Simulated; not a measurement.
# Ti2O6Th, PBE: a self-consistent calculation at fixed positions

Program: an electronic-structure code (development build), plane waves with its own PAW datasets. The cell matches entry 2310475 of the Crystallography Open Database, at 1.040 times its volume per atom.

## Input

Lengths are in Å, energies in eV and positions fractional. Keys for the starting density, mixing and convergence are left out.

```yaml
crystal:
  lattice:
    - [0.0, 3.874396, 0.0]
    - [4.975722, -1.937198, 0.0]
    - [-1.537074, 1.937198, -6.244556]
  atoms:
    - { symbol: Ti, position: [0.822, 0.2495, 0.6055] }
    - { symbol: Ti, position: [0.178, 0.7505, 0.3945] }
    - { symbol: O, position: [0.298, 0.185, 0.589] }
    - { symbol: O, position: [0.702, 0.815, 0.411] }
    - { symbol: Th, position: [0.0, 0.0, 0.0] }
    - { symbol: O, position: [0.974, 0.634, 0.686] }
    - { symbol: O, position: [0.026, 0.366, 0.314] }
    - { symbol: O, position: [0.66, 0.203, 0.883] }
    - { symbol: O, position: [0.34, 0.797, 0.117] }
kpoints:
  mp_grid: { grid: [5, 4, 3], shift: [0.5, 0.0, 0.0] }
magnetization:
  spin_polarized: false
scf:
  occupations: { method: fermi_dirac }
  lower_state_search: "off"
hamiltonian:
  pseudopotentials: { kind: paw }
  xc: pbe
basis:
  ecutwfc: 420
```

## Result

- Free energy: -21652.4382 eV per cell, -2405.8265 eV per atom (its zero depends on the PAW datasets)
- Energy extrapolated to zero smearing: -21652.4382 eV per cell
- Valence electrons: 72
- k-points at the start of the run: 31
- Spin: not polarised

Electrons near each atom are the smooth valence density's integral over a sphere (radii in Å: Ti 1.40, O 0.95, Th 1.40). The spheres may overlap, only waves up to 11 Å⁻¹ are summed, and the values aren't ionic charges.

| Atom | Electrons |
|---|---|
| Ti 1 | 11.95 |
| Ti 2 | 11.95 |
| O 3 | 5.71 |
| O 4 | 5.71 |
| Th 5 | 8.54 |
| O 6 | 5.74 |
| O 7 | 5.74 |
| O 8 | 5.75 |
| O 9 | 5.75 |

Long-wave Fourier components of the smooth valence density, as its integral over the cell times exp(-iG·r), in electrons:

| h k l | d, Å | Re | Im |
|---|---|---|---|
| 0 0 1 | 6.245 | -13.1 | 0.00 |
| 0 1 0 | 4.832 | 7.54 | 0.00 |
| 0 1 -1 | 4.359 | -7.61 | 0.00 |
| 1 0 0 | 3.541 | 13.6 | 0.00 |
| 1 -1 1 | 3.541 | 13.6 | 0.00 |
| 0 1 1 | 3.444 | 20.3 | 0.00 |
| 1 0 1 | 3.377 | -16.4 | 0.00 |
| 1 -1 0 | 3.377 | -16.4 | 0.00 |
| 0 0 2 | 3.122 | 6.21 | 0.00 |
| 0 1 -2 | 2.965 | 17.5 | 0.00 |
| 1 0 -1 | 2.850 | 3.57 | 0.00 |
| 1 -1 2 | 2.850 | 3.57 | 0.00 |
| 1 0 2 | 2.609 | -4.71 | 0.00 |
| 1 -1 -1 | 2.609 | -4.71 | 0.00 |

This state isn't known to be the ground state.
